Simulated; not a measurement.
# S4GeCdCu2, a composed functional: a self-consistent calculation at fixed positions

Program: an electronic-structure code (development build), plane waves with its own PAW datasets. The cell is a known structure type with other elements put in, then strained and with its atoms displaced. It was generated, and needn't be a real material.

## Input

Lengths are in Å, energies in eV and positions fractional. Keys for the starting density, mixing and convergence are left out.

```yaml
crystal:
  lattice:
    - [-0.028962, 5.434799, -0.044221]
    - [5.518172, -0.028962, 0.019353]
    - [2.726014, 2.745397, -5.250515]
  atoms:
    - { symbol: S, position: [0.428041, 0.390902, 0.706494] }
    - { symbol: S, position: [0.584105, 0.149203, 0.29519] }
    - { symbol: S, position: [0.828852, 0.870186, 0.695365] }
    - { symbol: S, position: [0.124262, 0.619364, 0.244635] }
    - { symbol: Ge, position: [0.549826, 0.502016, 0.971971] }
    - { symbol: Cd, position: [0.036187, 0.034015, 0.955594] }
    - { symbol: Cu, position: [0.723434, 0.19515, 0.532184] }
    - { symbol: Cu, position: [0.298492, 0.756834, 0.481952] }
kpoints:
  mp_grid: { grid: [2, 2, 2], shift: [0, 0, 0] }
magnetization:
  spin_polarized: false
scf:
  occupations: { method: cold, width: 0.0543 }
hamiltonian:
  pseudopotentials: { kind: paw }
  xc:
    exchange: pbe
    correlation: pbe
    exx: { coeff: 0.298, omega: 0.125 }
basis:
  ecutwfc: 420
```

## Result

The hybrid ran on the mesh above. Its free energy and density were then corrected to a 4×4×4 mesh, by adding the change that a PBE run showed between the two meshes.

- Free energy: -29415.4180 eV per cell, -3676.9273 eV per atom (its zero depends on the PAW datasets)
- Valence electrons: 96
- k-points at the start of the run: 8
- Spin: not polarised

Electrons near each atom are the smooth valence density's integral over a sphere (radii in Å: S 1.32, Ge 1.40, Cd 1.40, Cu 1.40). The spheres may overlap, only waves up to 11 Å⁻¹ are summed, and the values aren't ionic charges.

| Atom | Electrons |
|---|---|
| S 1 | 5.62 |
| S 2 | 5.61 |
| S 3 | 5.94 |
| S 4 | 5.34 |
| Ge 5 | 13.19 |
| Cd 6 | 18.76 |
| Cu 7 | 19.58 |
| Cu 8 | 18.73 |

Long-wave Fourier components of the smooth valence density, as the integral over the cell of the density times exp(-iG·r), in electrons:

| h k l | d, Å | Re | Im |
|---|---|---|---|
| 0 0 1 | 5.237 | -9.62 | 7.98 |
| 0 1 0 | 4.896 | 10.2 | -2.46 |
| 0 1 1 | 4.868 | 2.36 | 0.14 |
| 1 0 1 | 4.856 | 6.56 | -0.72 |
| 1 0 0 | 4.792 | -5.19 | 1.33 |
| 1 -1 0 | 3.892 | -5.55 | 2.36 |
| 1 1 1 | 3.852 | -4.34 | -7.32 |
| 1 -1 1 | 3.149 | 49.6 | 5.66 |
| 1 1 2 | 3.113 | 54.7 | -7.99 |
| 1 -1 -1 | 3.100 | 50.4 | -23.7 |
| 1 1 0 | 3.093 | 48.3 | 3.95 |
| 0 1 -1 | 2.960 | -7.36 | -6.26 |
| 1 0 2 | 2.959 | 6.63 | 2.52 |
| 0 1 2 | 2.941 | 2.52 | 1.97 |

This state isn't known to be the ground state.
